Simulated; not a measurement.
# Sn2Ni2Co2, r2SCAN: a self-consistent calculation at fixed positions

Program: an electronic-structure code (development build), plane waves with its own PAW datasets. The cell is a slab in vacuum. It was generated, and needn't be a real material.

## Input

Lengths are in Å, energies in eV and positions fractional. Keys for the starting density, mixing and convergence are left out.

```yaml
crystal:
  lattice:
    - [4.151487, 0.0, 0.0]
    - [1.982772, -3.636253, 0.0]
    - [0.0, 0.0, 20.75255584]
  atoms:
    - { symbol: Sn, position: [0.369962, 0.266597, 0.54135303] }
    - { symbol: Sn, position: [0.678449, 0.670518, 0.4095881] }
    - { symbol: Ni, position: [0.346339, 0.332074, 0.41854999] }
    - { symbol: Ni, position: [0.725503, 0.571292, 0.53507066] }
    - { symbol: Co, position: [0.054404, 0.962108, 0.47478126] }
    - { symbol: Co, position: [0.06561, 0.964218, 0.5904119] }
kpoints:
  mp_grid: { grid: [5, 5, 1], shift: [0.5, 0.0, 0.0] }
magnetization:
  spin_polarized: false
scf:
  occupations: { method: cold, width: 0.2416 }
  lower_state_search: "off"
hamiltonian:
  pseudopotentials: { kind: paw }
  xc: r2scan
efield:
  axis: 3
  dipole_correction: true
basis:
  ecutwfc: 500
```

## Result

- Free energy: -34026.6052 eV per cell, -5671.1009 eV per atom (its zero depends on the PAW datasets)
- Energy extrapolated to zero smearing: -34026.6471 eV per cell
- Valence electrons: 98
- k-points at the start of the run: 13
- Spin: not polarised

Electrons near each atom are the smooth valence density's integral over a sphere (radii in Å: Sn 1.40, Ni 1.38, Co 1.39). The spheres may overlap, only waves up to 11 Å⁻¹ are summed, and the values aren't ionic charges.

| Atom | Electrons |
|---|---|
| Sn 1 | 12.71 |
| Sn 2 | 12.50 |
| Ni 3 | 17.93 |
| Ni 4 | 18.03 |
| Co 5 | 16.78 |
| Co 6 | 16.57 |

Long-wave Fourier components of the smooth valence density, as its integral over the cell times exp(-iG·r), in electrons:

| h k l | d, Å | Re | Im |
|---|---|---|---|
| 0 0 1 | 20.753 | -88.9 | -2.33 |
| 0 0 2 | 10.376 | 64.7 | 3.09 |
| 0 0 3 | 6.918 | -33.3 | -1.56 |
| 0 0 4 | 5.188 | 3.79 | -1.92 |
| 0 0 5 | 4.151 | 16.6 | 6.23 |
| 1 0 0 | 3.645 | 4.26 | -6.06 |
| 0 1 0 | 3.636 | 0.56 | -1.34 |
| 1 0 1 | 3.590 | -4.83 | 13.8 |
| 1 0 -1 | 3.590 | -3.48 | -3.72 |
| 0 1 1 | 3.582 | -2.32 | 9.06 |
| 0 1 -1 | 3.582 | 1.64 | -6.44 |
| 1 1 0 | 3.566 | 4.78 | -5.36 |
| 1 1 1 | 3.514 | 0.33 | 13.7 |
| 1 1 -1 | 3.514 | -9.39 | -3.10 |

This state isn't known to be the ground state.
